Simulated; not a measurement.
# F8Li2K4V2, PBE: a self-consistent calculation at fixed positions

Program: an electronic-structure code (development build), plane waves with its own PAW datasets. The cell is a known structure type with other elements put in, then strained and with its atoms displaced. It was generated, and needn't be a real material.

## Input

Lengths are in Å, energies in eV and positions fractional. Keys for the starting density, mixing and convergence are left out.

```yaml
crystal:
  lattice:
    - [4.086922, 3.877892, -0.049952]
    - [4.420399, -4.237713, -0.048242]
    - [0.119199, 0.000361, -7.538732]
  atoms:
    - { symbol: F, position: [0.077791, 0.090185, 0.842124] }
    - { symbol: F, position: [0.899245, 0.898557, 0.158486] }
    - { symbol: F, position: [0.27455, 0.276691, 0.53393] }
    - { symbol: F, position: [0.713442, 0.722528, 0.462614] }
    - { symbol: F, position: [0.201599, 0.563528, 0.824637] }
    - { symbol: F, position: [0.439063, 0.782628, 0.178314] }
    - { symbol: F, position: [0.782694, 0.446857, 0.165774] }
    - { symbol: F, position: [0.561518, 0.199154, 0.820223] }
    - { symbol: Li, position: [0.175395, 0.824635, 0.994085] }
    - { symbol: Li, position: [0.832524, 0.189868, 0.003835] }
    - { symbol: K, position: [0.218496, 0.761667, 0.501465] }
    - { symbol: K, position: [0.804607, 0.211042, 0.492837] }
    - { symbol: V, position: [0.702501, 0.701566, 0.244794], spin: 2.0 }
    - { symbol: V, position: [0.283218, 0.282909, 0.742472], spin: -2.0 }
    - { symbol: K, position: [0.306959, 0.289919, 0.17778] }
    - { symbol: K, position: [0.695407, 0.709362, 0.825092] }
kpoints:
  mp_grid: { grid: [3, 3, 3], shift: [0.5, 0.5, 0.0] }
magnetization:
  spin_polarized: true
scf:
  occupations: { method: fermi_dirac, width: 0.024 }
hamiltonian:
  pseudopotentials: { kind: paw }
  xc: pbe
basis:
  ecutwfc: 420
```

## Result

- Free energy: -18855.6215 eV per cell, -1178.4763 eV per atom (its zero depends on the PAW datasets)
- Energy extrapolated to zero smearing: -18855.6133 eV per cell
- Valence electrons: 124
- k-points at the start of the run: 14
- Spin: collinear
- Total spin moment of the cell: about -0.3 μB

Electrons near each atom are the smooth valence density's integral over a sphere (radii in Å: F 0.96, Li 1.40, K 1.40, V 1.40). The spheres may overlap, only waves up to 11 Å⁻¹ are summed, and the values aren't ionic charges. The spin moments are the program's own, from other spheres that don't overlap.

| Atom | Electrons | Spin moment, μB |
|---|---|---|
| F 1 | 6.78 | -0.05 |
| F 2 | 6.79 | 0.05 |
| F 3 | 6.92 | -0.04 |
| F 4 | 6.84 | 0.04 |
| F 5 | 6.74 | -0.04 |
| F 6 | 6.88 | 0.04 |
| F 7 | 6.81 | 0.04 |
| F 8 | 6.79 | -0.05 |
| Li 9 | 3.06 | 0.00 |
| Li 10 | 3.15 | 0.00 |
| K 11 | 7.88 | -0.01 |
| K 12 | 7.87 | 0.00 |
| V 13 | 15.41 | 1.36 |
| V 14 | 14.78 | -1.39 |
| K 15 | 7.88 | 0.02 |
| K 16 | 7.86 | -0.02 |

Long-wave Fourier components of the smooth valence density, as its integral over the cell times exp(-iG·r), in electrons:

| h k l | d, Å | Re | Im |
|---|---|---|---|
| 0 0 1 | 7.537 | 2.77 | -0.19 |
| 0 1 0 | 6.116 | -5.41 | 0.78 |
| 1 0 0 | 5.627 | -4.74 | 0.29 |
| 0 1 1 | 4.792 | 25.9 | 2.83 |
| 0 1 -1 | 4.707 | -22.1 | -0.75 |
| 1 0 1 | 4.551 | 25.4 | 4.02 |
| 1 0 -1 | 4.467 | -22.8 | 0.06 |
| 1 1 0 | 4.241 | -14.7 | -1.54 |
| 1 -1 0 | 4.047 | 28.3 | 2.24 |
| 0 0 2 | 3.768 | -18.5 | -1.08 |
| 1 1 1 | 3.740 | -13.4 | -1.17 |
| 1 1 -1 | 3.654 | 18.8 | 0.36 |
| 1 -1 1 | 3.568 | 0.45 | -3.63 |
| 1 -1 -1 | 3.563 | 2.47 | -0.74 |

This state isn't known to be the ground state.
